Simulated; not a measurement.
# CeSi2Os2, r2SCAN +U with spin-orbit coupling: a self-consistent calculation at fixed positions

Program: an electronic-structure code (development build), plane waves with its own PAW datasets. The cell is a known structure type with other elements put in, at an estimated volume. It was generated, and needn't be a real material.

## Input

Lengths are in Å, energies in eV and positions fractional. Keys for the starting density, mixing and convergence are left out.

```yaml
crystal:
  lattice:
    - [0.0, 4.203054, 0.0]
    - [4.203054, 0.0, 0.0]
    - [2.101527, 2.101527, -4.915306]
  atoms:
    - { symbol: Ce, position: [0.0, 0.0, 0.0] }
    - { symbol: Si, position: [0.3726, 0.3726, 0.2548] }
    - { symbol: Si, position: [0.6274, 0.6274, 0.7452] }
    - { symbol: Os, position: [0.75, 0.25, 0.5] }
    - { symbol: Os, position: [0.25, 0.75, 0.5] }
kpoints:
  mp_grid: { grid: [5, 5, 4], shift: [0.5, 0.5, 0.0] }
magnetization:
  noncollinear: true
  spin_orbit: true
scf:
  occupations: { method: fermi_dirac }
hamiltonian:
  pseudopotentials: { kind: paw_fr }
  xc: r2scan
  hubbard:
    projectors: all-electron-ortho-atomic
    sites: [{ species: Os, l: d, u_eff: 3.03 }]
basis:
  ecutwfc: 500
```

## Result

- Free energy: -30596.6810 eV per cell, -6119.3362 eV per atom (its zero depends on the PAW datasets)
- Energy extrapolated to zero smearing: -30596.5968 eV per cell
- Valence electrons: 52
- k-points at the start of the run: 33
- Spin: spinor wavefunctions, with every site's spin moment under 0.01 μB

Electrons near each atom are the smooth valence density's integral over a sphere (radii in Å: Ce 1.40, Si 1.40, Os 1.40). The spheres may overlap, only waves up to 11 Å⁻¹ are summed, and the values aren't ionic charges.

| Atom | Electrons |
|---|---|
| Ce 1 | 9.26 |
| Si 2 | 3.98 |
| Si 3 | 3.98 |
| Os 4 | 15.15 |
| Os 5 | 15.15 |

Eigenvalues of the Hubbard occupation matrices (spin and orbital together):

- Os 4 5d: 0.58 0.58 0.69 0.69 0.73 0.73 0.81 0.81 0.82 0.82
- Os 5 5d: 0.58 0.58 0.69 0.69 0.73 0.73 0.81 0.81 0.82 0.82

Long-wave Fourier components of the smooth valence density, as its integral over the cell times exp(-iG·r), in electrons:

| h k l | d, Å | Re | Im |
|---|---|---|---|
| 0 0 1 | 4.915 | -17.9 | 0.00 |
| 0 1 0 | 3.865 | 3.87 | 0.00 |
| 0 1 1 | 3.865 | 3.87 | 0.00 |
| 1 0 0 | 3.865 | 3.87 | 0.00 |
| 1 0 1 | 3.865 | 3.87 | 0.00 |
| 1 1 1 | 2.972 | -11.7 | 0.00 |
| 1 -1 0 | 2.972 | -11.6 | 0.00 |
| 0 1 2 | 2.584 | 4.26 | 0.00 |
| 0 1 -1 | 2.584 | 4.26 | 0.00 |
| 1 0 2 | 2.584 | 4.26 | 0.00 |
| 1 0 -1 | 2.584 | 4.26 | 0.00 |
| 1 1 0 | 2.543 | 18.2 | 0.00 |
| 1 1 2 | 2.543 | 18.2 | 0.00 |
| 1 -1 1 | 2.543 | 18.2 | 0.00 |

A later search on this cell and these settings reached a state 7.6 meV per atom lower, so the state above isn't the ground state. An open f shell has many self-consistent states, and a run often ends in a higher one.
